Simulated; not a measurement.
# Si2Al2Cs, HSE06: a self-consistent calculation at fixed positions

Program: an electronic-structure code (development build), plane waves with its own PAW datasets. The cell is a known structure type with other elements put in, at an estimated volume. It was generated, and needn't be a real material.

## Input

Lengths are in Å, energies in eV and positions fractional. Keys for the starting density, mixing and convergence are left out.

```yaml
crystal:
  lattice:
    - [4.373869, 0.0, 0.0]
    - [-2.186935, 3.787886, 0.0]
    - [0.0, 0.0, 6.861605]
  atoms:
    - { symbol: Si, position: [0.3333, 0.6667, 0.2599] }
    - { symbol: Si, position: [0.6667, 0.3333, 0.7401] }
    - { symbol: Al, position: [0.3333, 0.6667, 0.6444] }
    - { symbol: Al, position: [0.6667, 0.3333, 0.3556] }
    - { symbol: Cs, position: [0.0, 0.0, 0.0] }
kpoints:
  mp_grid: { grid: [3, 3, 2], shift: [0, 0, 0] }
magnetization:
  spin_polarized: false
scf:
  occupations: { method: fermi_dirac }
hamiltonian:
  pseudopotentials: { kind: paw }
  xc: hse06
basis:
  ecutwfc: 420
```

## Result

The hybrid ran on the mesh above. Its free energy and density were then corrected to a 5×5×3 mesh, by adding the change that a PBE run showed between the two meshes.

- Free energy: -8021.4528 eV per cell, -1604.2906 eV per atom (its zero depends on the PAW datasets)
- Valence electrons: 23
- k-points at the start of the run: 8
- Spin: not polarised

Electrons near each atom are the smooth valence density's integral over a sphere (radii in Å: Si 1.40, Al 1.40, Cs 1.40). The spheres may overlap, only waves up to 11 Å⁻¹ are summed, and the values aren't ionic charges.

| Atom | Electrons |
|---|---|
| Si 1 | 3.31 |
| Si 2 | 3.31 |
| Al 3 | 2.00 |
| Al 4 | 2.00 |
| Cs 5 | 6.85 |

Long-wave Fourier components of the smooth valence density, as its integral over the cell times exp(-iG·r), in electrons:

| h k l | d, Å | Re | Im |
|---|---|---|---|
| 0 0 1 | 6.862 | 4.06 | 0.00 |
| 0 1 0 | 3.788 | 1.49 | 0.00 |
| 1 0 0 | 3.788 | 1.49 | 0.00 |
| 1 -1 0 | 3.788 | 1.49 | 0.00 |
| 0 0 2 | 3.431 | 0.32 | 0.00 |
| 0 1 1 | 3.316 | 5.64 | 0.00 |
| 0 1 -1 | 3.316 | 2.63 | 0.00 |
| 1 0 1 | 3.316 | 2.63 | 0.00 |
| 1 0 -1 | 3.316 | 5.64 | 0.00 |
| 1 -1 1 | 3.316 | 5.64 | 0.00 |
| 1 -1 -1 | 3.316 | 2.64 | 0.00 |
| 0 1 2 | 2.543 | 2.71 | 0.00 |
| 0 1 -2 | 2.543 | 2.52 | 0.00 |
| 1 0 2 | 2.543 | 2.52 | 0.00 |

This state isn't known to be the ground state.
